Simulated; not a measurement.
# Ce2Co2O3Se2, a composed functional: a self-consistent calculation at fixed positions

Program: an electronic-structure code (development build), plane waves with its own PAW datasets. The cell is a known structure type with other elements put in, then strained and with its atoms displaced. It was generated, and needn't be a real material.

## Input

Lengths are in Å, energies in eV and positions fractional. Keys for the starting density, mixing and convergence are left out.

```yaml
crystal:
  lattice:
    - [-0.021231, 4.167895, 0.026545]
    - [4.151923, -0.021231, -0.005675]
    - [2.078192, 2.013241, -9.343981]
  atoms:
    - { symbol: Ce, position: [0.68097, 0.714497, 0.62699] }
    - { symbol: Ce, position: [0.284972, 0.304139, 0.375995] }
    - { symbol: Co, position: [0.986402, 0.488478, 0.008186] }
    - { symbol: Co, position: [0.501103, 0.985128, 0.001292] }
    - { symbol: O, position: [0.226492, 0.774922, 0.495814] }
    - { symbol: O, position: [0.754849, 0.251636, 0.502916] }
    - { symbol: O, position: [0.486688, 0.491908, 0.998087] }
    - { symbol: Se, position: [0.110911, 0.088222, 0.8207] }
    - { symbol: Se, position: [0.928435, 0.915722, 0.18394] }
kpoints:
  mp_grid: { grid: [5, 5, 2], shift: [0.5, 0.5, 0.5] }
magnetization:
  spin_polarized: false
scf:
  occupations: { method: gaussian, width: 0.0116 }
  lower_state_search: standard
hamiltonian:
  pseudopotentials: { kind: paw }
  xc: { exchange: r2scan, correlation: pbesol }
basis:
  ecutwfc: 500
```

## Result

- Free energy: -36157.7143 eV per cell, -4017.5238 eV per atom (its zero depends on the PAW datasets)
- Energy extrapolated to zero smearing: -36157.7132 eV per cell
- Valence electrons: 108
- k-points at the start of the run: 25
- Spin: not polarised

Electrons near each atom are the smooth valence density's integral over a sphere (radii in Å: Ce 1.40, Co 1.39, O 0.95, Se 1.40). The spheres may overlap, only waves up to 11 Å⁻¹ are summed, and the values aren't ionic charges.

| Atom | Electrons |
|---|---|
| Ce 1 | 9.22 |
| Ce 2 | 9.25 |
| Co 3 | 16.36 |
| Co 4 | 16.37 |
| O 5 | 5.75 |
| O 6 | 5.74 |
| O 7 | 5.65 |
| Se 8 | 15.09 |
| Se 9 | 15.12 |

Long-wave Fourier components of the smooth valence density, as its integral over the cell times exp(-iG·r), in electrons:

| h k l | d, Å | Re | Im |
|---|---|---|---|
| 0 0 1 | 9.354 | 24.7 | -0.99 |
| 0 0 2 | 4.677 | 28.0 | -1.01 |
| 1 0 0 | 4.079 | 12.8 | -2.22 |
| 1 0 1 | 4.057 | 9.09 | -3.45 |
| 0 1 1 | 4.055 | 8.86 | 0.50 |
| 0 1 0 | 4.051 | 13.8 | -0.09 |
| 1 0 -1 | 3.486 | 0.98 | 3.01 |
| 0 1 2 | 3.460 | 2.09 | 0.38 |
| 0 1 -1 | 3.452 | 1.29 | -0.90 |
| 1 0 2 | 3.445 | 3.75 | 1.09 |
| 0 0 3 | 3.118 | 6.03 | -1.49 |
| 1 -1 0 | 2.956 | 0.90 | -0.96 |
| 1 1 1 | 2.926 | 0.44 | -4.35 |
| 1 -1 -1 | 2.828 | -8.74 | -0.12 |

This state isn't known to be the ground state.
